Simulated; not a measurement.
# YbIn3, r2SCAN: a self-consistent calculation at fixed positions

Program: an electronic-structure code (development build), plane waves with its own PAW datasets. The cell is a known structure type with other elements put in, at an estimated volume. It was generated, and needn't be a real material.

## Input

Lengths are in Å, energies in eV and positions fractional. Keys for the starting density, mixing and convergence are left out.

```yaml
crystal:
  lattice:
    - [4.571968, 0.0, 0.0]
    - [0.0, 4.571968, 0.0]
    - [0.0, 0.0, 4.571968]
  atoms:
    - { symbol: Yb, position: [0.0, 0.0, 0.0] }
    - { symbol: In, position: [0.0, 0.5, 0.5] }
    - { symbol: In, position: [0.5, 0.0, 0.5] }
    - { symbol: In, position: [0.5, 0.5, 0.0] }
kpoints:
  mp_grid: { grid: [4, 4, 4], shift: [0.0, 0.0, 0.0] }
magnetization:
  spin_polarized: false
scf:
  occupations: { method: fermi_dirac }
  lower_state_search: standard
hamiltonian:
  pseudopotentials: { kind: paw }
  xc: r2scan
basis:
  ecutwfc: 500
```

## Result

- Free energy: -30643.3084 eV per cell, -7660.8271 eV per atom (its zero depends on the PAW datasets)
- Energy extrapolated to zero smearing: -30643.2606 eV per cell
- Valence electrons: 63
- k-points at the start of the run: 10
- Spin: not polarised

Electrons near each atom are the smooth valence density's integral over a sphere (radii in Å: Yb 1.40, In 1.40). The spheres may overlap, only waves up to 11 Å⁻¹ are summed, and the values aren't ionic charges.

| Atom | Electrons |
|---|---|
| Yb 1 | 22.07 |
| In 2 | 11.50 |
| In 3 | 11.50 |
| In 4 | 11.50 |

Long-wave Fourier components of the smooth valence density, as its integral over the cell times exp(-iG·r), in electrons:

| h k l | d, Å | Re | Im |
|---|---|---|---|
| 0 0 1 | 4.572 | 9.89 | 0.00 |
| 0 1 0 | 4.572 | 9.89 | 0.00 |
| 1 0 0 | 4.572 | 9.89 | 0.00 |
| 0 1 1 | 3.233 | 9.00 | 0.00 |
| 0 1 -1 | 3.233 | 9.00 | 0.00 |
| 1 0 1 | 3.233 | 9.00 | 0.00 |
| 1 0 -1 | 3.233 | 9.00 | 0.00 |
| 1 1 0 | 3.233 | 9.00 | 0.00 |
| 1 -1 0 | 3.233 | 9.00 | 0.00 |
| 1 1 1 | 2.640 | 35.1 | 0.00 |
| 1 1 -1 | 2.640 | 35.1 | 0.00 |
| 1 -1 1 | 2.640 | 35.1 | 0.00 |
| 1 -1 -1 | 2.640 | 35.1 | 0.00 |
| 0 0 2 | 2.286 | 30.5 | 0.00 |

This state isn't known to be the ground state.
